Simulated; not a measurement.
# Zn2Al4O8, PBE: a self-consistent calculation at fixed positions

Program: an electronic-structure code (development build), plane waves with its own PAW datasets. The cell is a slab in vacuum. It was generated, and needn't be a real material.

## Input

Lengths are in Å, energies in eV and positions fractional. Keys for the starting density, mixing and convergence are left out.

```yaml
crystal:
  lattice:
    - [5.81461, 0.0, 0.0]
    - [2.916129, -5.04074, 0.0]
    - [0.0, 0.0, 18.40687791]
  atoms:
    - { symbol: Zn, position: [0.185948, 0.189795, 0.41903696] }
    - { symbol: Zn, position: [0.193063, 0.181777, 0.6121604] }
    - { symbol: Al, position: [0.692467, 0.677178, 0.51674203] }
    - { symbol: Al, position: [0.685996, 0.19223, 0.51623182] }
    - { symbol: Al, position: [0.528389, 0.520709, 0.3878396] }
    - { symbol: Al, position: [0.181769, 0.691386, 0.51659901] }
    - { symbol: O, position: [0.365122, 0.37597, 0.45602577] }
    - { symbol: O, position: [0.009025, 0.556519, 0.57742052] }
    - { symbol: O, position: [0.519617, 0.522208, 0.57173512] }
    - { symbol: O, position: [0.558365, 0.002262, 0.57794037] }
    - { symbol: O, position: [0.373179, 0.819682, 0.45462129] }
    - { symbol: O, position: [0.003036, 0.00843, 0.57493778] }
    - { symbol: O, position: [0.822776, 0.367574, 0.45555011] }
    - { symbol: O, position: [0.850743, 0.857369, 0.46217236] }
kpoints:
  mp_grid: { grid: [4, 4, 1], shift: [0.0, 0.0, 0.0] }
magnetization:
  spin_polarized: false
scf:
  occupations: { method: fermi_dirac }
hamiltonian:
  pseudopotentials: { kind: paw }
  xc: pbe
basis:
  ecutwfc: 420
efield:
  axis: 3
  dipole_correction: true
```

## Result

- Free energy: -13333.9402 eV per cell, -952.4243 eV per atom (its zero depends on the PAW datasets)
- Energy extrapolated to zero smearing: -13333.8100 eV per cell
- Valence electrons: 84
- k-points at the start of the run: 10
- Spin: not polarised

Electrons near each atom are the smooth valence density's integral over a sphere (radii in Å: Zn 1.40, Al 1.40, O 0.95). The spheres may overlap, only waves up to 11 Å⁻¹ are summed, and the values aren't ionic charges.

| Atom | Electrons |
|---|---|
| Zn 1 | 11.46 |
| Zn 2 | 11.43 |
| Al 3 | 3.34 |
| Al 4 | 3.43 |
| Al 5 | 2.43 |
| Al 6 | 3.45 |
| O 7 | 5.77 |
| O 8 | 5.65 |
| O 9 | 5.71 |
| O 10 | 5.62 |
| O 11 | 5.77 |
| O 12 | 5.66 |
| O 13 | 5.80 |
| O 14 | 5.74 |

Long-wave Fourier components of the smooth valence density, as its integral over the cell times exp(-iG·r), in electrons:

| h k l | d, Å | Re | Im |
|---|---|---|---|
| 0 0 1 | 18.407 | -74.3 | 5.59 |
| 0 0 2 | 9.203 | 49.3 | -7.87 |
| 0 0 3 | 6.136 | -18.5 | 4.78 |
| 0 1 0 | 5.041 | 4.33 | -13.2 |
| 1 1 0 | 5.041 | -8.86 | -10.5 |
| 1 0 0 | 5.033 | 4.13 | -13.3 |
| 0 1 1 | 4.862 | -2.78 | 12.8 |
| 0 1 -1 | 4.862 | -3.80 | 7.58 |
| 1 1 1 | 4.862 | 6.21 | 5.64 |
| 1 1 -1 | 4.862 | 7.24 | 10.6 |
| 1 0 1 | 4.855 | -2.49 | 12.4 |
| 1 0 -1 | 4.855 | -3.98 | 8.20 |
| 0 0 4 | 4.602 | -8.29 | 3.17 |
| 0 1 2 | 4.421 | 0.89 | -6.13 |

This state isn't known to be the ground state.
